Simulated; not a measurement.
# Ga2Ca2N2, r2SCAN with spin-orbit coupling: a self-consistent calculation at fixed positions

Program: an electronic-structure code (development build), plane waves with its own PAW datasets. The cell matches entry 2106735 of the Crystallography Open Database, at 1.020 times its volume per atom.

## Input

Lengths are in Å, energies in eV and positions fractional. Keys for the starting density, mixing and convergence are left out.

```yaml
crystal:
  lattice:
    - [3.593451, 0.0, 0.0]
    - [0.0, 3.593451, 0.0]
    - [0.0, 0.0, 7.607648]
  atoms:
    - { symbol: Ga, position: [0.0, 0.5, 0.0839] }
    - { symbol: Ga, position: [0.5, 0.0, 0.9161] }
    - { symbol: Ca, position: [0.0, 0.5, 0.6503] }
    - { symbol: Ca, position: [0.5, 0.0, 0.3497] }
    - { symbol: "N", position: [0.0, 0.5, 0.33] }
    - { symbol: "N", position: [0.5, 0.0, 0.67] }
kpoints:
  mp_grid: { grid: [5, 5, 3], shift: [0.0, 0.0, 0.0] }
magnetization:
  noncollinear: true
  spin_orbit: true
scf:
  occupations: { method: fermi_dirac }
hamiltonian:
  pseudopotentials: { kind: paw_fr }
  xc: r2scan
basis:
  ecutwfc: 500
```

## Result

- Free energy: -11992.4238 eV per cell, -1998.7373 eV per atom (its zero depends on the PAW datasets)
- Energy extrapolated to zero smearing: -11992.3989 eV per cell
- Valence electrons: 56
- k-points at the start of the run: 12
- Spin: spinor wavefunctions, with every site's spin moment under 0.01 μB

Electrons near each atom are the smooth valence density's integral over a sphere (radii in Å: Ga 1.40, Ca 1.40, N 1.02). The spheres may overlap, only waves up to 11 Å⁻¹ are summed, and the values aren't ionic charges.

| Atom | Electrons |
|---|---|
| Ga 1 | 12.24 |
| Ga 2 | 12.24 |
| Ca 3 | 8.58 |
| Ca 4 | 8.58 |
| N 5 | 4.83 |
| N 6 | 4.83 |

Long-wave Fourier components of the smooth valence density, as its integral over the cell times exp(-iG·r), in electrons:

| h k l | d, Å | Re | Im |
|---|---|---|---|
| 0 0 1 | 7.608 | 5.85 | 0.00 |
| 0 0 2 | 3.804 | 1.50 | 0.00 |
| 0 1 1 | 3.249 | 0.00 | 6.30 |
| 0 1 -1 | 3.249 | 0.00 | -6.30 |
| 1 0 1 | 3.249 | 0.00 | -6.30 |
| 1 0 -1 | 3.249 | 0.00 | 6.30 |
| 0 1 2 | 2.612 | 0.00 | 18.7 |
| 0 1 -2 | 2.612 | 0.00 | -18.7 |
| 1 0 2 | 2.612 | 0.00 | -18.7 |
| 1 0 -2 | 2.612 | 0.00 | 18.7 |
| 1 1 0 | 2.541 | -32.0 | 0.00 |
| 1 -1 0 | 2.541 | -32.0 | 0.00 |
| 0 0 3 | 2.536 | 15.4 | 0.00 |
| 1 1 1 | 2.410 | -5.72 | 0.00 |

This state isn't known to be the ground state.
